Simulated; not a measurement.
# La2B2Al4Ru4, RPBE: a self-consistent calculation at fixed positions

Program: an electronic-structure code (development build), plane waves with its own PAW datasets. The cell is a slab in vacuum. It was generated, and needn't be a real material.

## Input

Lengths are in Å, energies in eV and positions fractional. Keys for the starting density, mixing and convergence are left out.

```yaml
crystal:
  lattice:
    - [5.927708, 0.0, 0.0]
    - [-2.865776, -6.260641, 0.0]
    - [0.0, 0.0, 13.009811]
  atoms:
    - { symbol: La, position: [0.663904, 0.684725, 0.176089] }
    - { symbol: La, position: [0.293444, 0.923003, 0.375763] }
    - { symbol: B, position: [0.867317, 0.074822, 0.069335] }
    - { symbol: B, position: [0.460419, 0.307749, 0.27324] }
    - { symbol: Al, position: [0.449676, 0.27608, 0.01823] }
    - { symbol: Al, position: [0.056882, 0.490192, 0.214439] }
    - { symbol: Al, position: [0.265029, 0.882696, 0.137336] }
    - { symbol: Al, position: [0.878561, 0.131256, 0.316528] }
    - { symbol: Ru, position: [0.668237, 0.192143, 0.170949] }
    - { symbol: Ru, position: [0.277742, 0.410196, 0.384728] }
    - { symbol: Ru, position: [0.137336, 0.193655, 0.179542] }
    - { symbol: Ru, position: [0.752117, 0.413725, 0.380078] }
kpoints:
  mp_grid: { grid: [4, 3, 1], shift: [0.0, 0.5, 0.0] }
magnetization:
  spin_polarized: false
scf:
  occupations: { method: fermi_dirac }
  lower_state_search: "off"
hamiltonian:
  pseudopotentials: { kind: paw }
  xc: rpbe
basis:
  ecutwfc: 420
```

## Result

- Free energy: -38535.3983 eV per cell, -3211.2832 eV per atom (its zero depends on the PAW datasets)
- Energy extrapolated to zero smearing: -38535.2115 eV per cell
- Valence electrons: 104
- k-points at the start of the run: 7
- Spin: not polarised

Electrons near each atom are the smooth valence density's integral over a sphere (radii in Å: La 1.40, B 1.15, Al 1.40, Ru 1.40). The spheres may overlap, only waves up to 11 Å⁻¹ are summed, and the values aren't ionic charges.

| Atom | Electrons |
|---|---|
| La 1 | 8.24 |
| La 2 | 8.17 |
| B 3 | 2.58 |
| B 4 | 3.10 |
| Al 5 | 1.82 |
| Al 6 | 2.50 |
| Al 7 | 2.13 |
| Al 8 | 2.69 |
| Ru 9 | 15.50 |
| Ru 10 | 15.04 |
| Ru 11 | 15.64 |
| Ru 12 | 15.05 |

Long-wave Fourier components of the smooth valence density, as its integral over the cell times exp(-iG·r), in electrons:

| h k l | d, Å | Re | Im |
|---|---|---|---|
| 0 0 1 | 13.010 | -5.37 | -76.8 |
| 0 0 2 | 6.505 | -22.1 | 4.06 |
| 0 1 0 | 6.261 | -8.37 | -35.7 |
| 0 1 1 | 5.641 | -9.95 | 3.28 |
| 0 1 -1 | 5.641 | 44.1 | -5.95 |
| 1 0 0 | 5.390 | -5.46 | 0.57 |
| 1 -1 0 | 5.325 | 3.46 | -3.04 |
| 1 0 1 | 4.979 | 3.23 | 11.6 |
| 1 0 -1 | 4.979 | 0.41 | 5.10 |
| 1 -1 1 | 4.928 | 2.65 | 2.65 |
| 1 -1 -1 | 4.928 | 5.46 | 8.46 |
| 0 1 2 | 4.511 | -6.33 | -12.4 |
| 0 1 -2 | 4.511 | -0.62 | 31.4 |
| 0 0 3 | 4.337 | -9.19 | -18.9 |

This state isn't known to be the ground state.
